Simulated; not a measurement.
# Nb3Mn3Ge3, r2SCAN: a self-consistent calculation at fixed positions

Program: an electronic-structure code (development build), plane waves with its own PAW datasets. The cell matches entry 1008964 of the Crystallography Open Database, at 0.988 times its volume per atom.

## Input

Lengths are in Å, energies in eV and positions fractional. Keys for the starting density, mixing and convergence are left out.

```yaml
crystal:
  lattice:
    - [6.514562, 0.0, 0.0]
    - [-3.257281, 5.64178, 0.0]
    - [0.0, 0.0, 3.616877]
  atoms:
    - { symbol: Nb, position: [0.582, 0.0, 0.5] }
    - { symbol: Nb, position: [0.418, 0.418, 0.5] }
    - { symbol: Nb, position: [0.0, 0.582, 0.5] }
    - { symbol: Mn, position: [0.252, 0.0, 0.0] }
    - { symbol: Mn, position: [0.748, 0.748, 0.0] }
    - { symbol: Mn, position: [0.0, 0.252, 0.0] }
    - { symbol: Ge, position: [0.3333, 0.6667, 0.0] }
    - { symbol: Ge, position: [0.6667, 0.3333, 0.0] }
    - { symbol: Ge, position: [0.0, 0.0, 0.5] }
kpoints:
  mp_grid: { grid: [3, 3, 5], shift: [0.0, 0.0, 0.5] }
magnetization:
  spin_polarized: false
scf:
  occupations: { method: fermi_dirac }
  lower_state_search: "off"
hamiltonian:
  pseudopotentials: { kind: paw }
  xc: r2scan
basis:
  ecutwfc: 500
```

## Result

- Free energy: -38313.1740 eV per cell, -4257.0193 eV per atom (its zero depends on the PAW datasets)
- Energy extrapolated to zero smearing: -38313.0373 eV per cell
- Valence electrons: 126
- k-points at the start of the run: 12
- Spin: not polarised

Electrons near each atom are the smooth valence density's integral over a sphere (radii in Å: Nb 1.40, Mn 1.40, Ge 1.40). The spheres may overlap, only waves up to 11 Å⁻¹ are summed, and the values aren't ionic charges.

| Atom | Electrons |
|---|---|
| Nb 1 | 11.33 |
| Nb 2 | 11.33 |
| Nb 3 | 11.33 |
| Mn 4 | 14.85 |
| Mn 5 | 14.85 |
| Mn 6 | 14.85 |
| Ge 7 | 13.65 |
| Ge 8 | 13.65 |
| Ge 9 | 13.60 |

Long-wave Fourier components of the smooth valence density, as the integral over the cell of the density times exp(-iG·r), in electrons:

| h k l | d, Å | Re | Im |
|---|---|---|---|
| 1 0 0 | 5.642 | 5.23 | 0.00 |
| 0 1 0 | 5.642 | 5.23 | 0.00 |
| 1 -1 0 | 5.642 | 5.22 | 0.00 |
| 0 0 1 | 3.617 | 21.1 | 0.00 |
| 1 1 0 | 3.257 | 10.2 | -8.68 |
| 2 -1 0 | 3.257 | 10.2 | 8.68 |
| 1 -2 0 | 3.257 | 10.2 | -8.68 |
| 0 1 1 | 3.045 | -4.21 | 0.00 |
| 0 1 -1 | 3.045 | -4.21 | 0.00 |
| 1 0 1 | 3.045 | -4.21 | 0.00 |
| 1 0 -1 | 3.045 | -4.21 | 0.00 |
| 1 -1 1 | 3.045 | -4.22 | 0.00 |
| 1 -1 -1 | 3.045 | -4.22 | 0.00 |
| 2 0 0 | 2.821 | 2.65 | 0.00 |

This state isn't known to be the ground state. Spin polarisation was switched off, and a magnetic state may lie much lower.
